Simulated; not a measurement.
# Cs2Au2Cl6, PBE: a self-consistent calculation at fixed positions

Program: an electronic-structure code (development build), plane waves with its own PAW datasets. The cell is strained, with displaced atoms. It was generated, and needn't be a real material.

## Input

Lengths are in Å, energies in eV and positions fractional. Keys for the starting density, mixing and convergence are left out.

```yaml
crystal:
  lattice:
    - [-0.011418, 5.283099, 5.306972]
    - [5.208097, -0.045771, 5.341325]
    - [5.180695, 5.290049, -0.018369]
  atoms:
    - { symbol: Cs, position: [0.252213, 0.228818, 0.268482] }
    - { symbol: Cs, position: [0.762759, 0.725118, 0.754673] }
    - { symbol: Au, position: [0.526953, 0.507326, 0.469643] }
    - { symbol: Au, position: [0.982732, 0.073618, 0.953783] }
    - { symbol: Cl, position: [0.792993, 0.268858, 0.245292] }
    - { symbol: Cl, position: [0.282457, 0.73499, 0.262695] }
    - { symbol: Cl, position: [0.225994, 0.699316, 0.813753] }
    - { symbol: Cl, position: [0.817159, 0.21347, 0.744836] }
    - { symbol: Cl, position: [0.251887, 0.242141, 0.725639] }
    - { symbol: Cl, position: [0.77719, 0.748818, 0.250256] }
kpoints:
  mp_grid: { grid: [3, 3, 3], shift: [0.0, 0.5, 0.0] }
magnetization:
  spin_polarized: false
scf:
  occupations: { method: fermi_dirac }
  lower_state_search: "off"
hamiltonian:
  pseudopotentials: { kind: paw }
  xc: pbe
basis:
  ecutwfc: 420
```

## Result

- Free energy: -44124.8013 eV per cell, -4412.4801 eV per atom (its zero depends on the PAW datasets)
- Energy extrapolated to zero smearing: -44124.7514 eV per cell
- Valence electrons: 98
- k-points at the start of the run: 14
- Spin: not polarised

Electrons near each atom are the smooth valence density's integral over a sphere (radii in Å: Cs 1.40, Au 1.40, Cl 1.28). The spheres may overlap, only waves up to 11 Å⁻¹ are summed, and the values aren't ionic charges.

| Atom | Electrons |
|---|---|
| Cs 1 | 6.69 |
| Cs 2 | 6.68 |
| Au 3 | 17.65 |
| Au 4 | 18.05 |
| Cl 5 | 6.23 |
| Cl 6 | 6.20 |
| Cl 7 | 6.13 |
| Cl 8 | 6.57 |
| Cl 9 | 6.22 |
| Cl 10 | 6.15 |

Long-wave Fourier components of the smooth valence density, as the integral over the cell of the density times exp(-iG·r), in electrons:

| h k l | d, Å | Re | Im |
|---|---|---|---|
| 0 1 0 | 6.138 | -3.50 | -6.62 |
| 0 0 1 | 6.095 | -0.08 | 1.08 |
| 1 0 0 | 6.086 | 5.21 | 3.83 |
| 1 1 1 | 6.068 | -0.35 | -0.15 |
| 1 1 0 | 5.333 | 28.7 | -10.7 |
| 1 0 1 | 5.309 | 30.1 | 8.80 |
| 0 1 1 | 5.200 | 30.3 | 2.37 |
| 0 1 -1 | 3.781 | 21.6 | -9.66 |
| 2 1 1 | 3.744 | 27.0 | 1.08 |
| 1 -1 0 | 3.729 | 25.4 | 8.52 |
| 1 2 1 | 3.729 | 25.7 | -6.46 |
| 1 0 -1 | 3.718 | 26.0 | -9.11 |
| 1 1 2 | 3.701 | 26.3 | 10.4 |
| 1 2 0 | 3.221 | -8.90 | -6.44 |

This state isn't known to be the ground state.
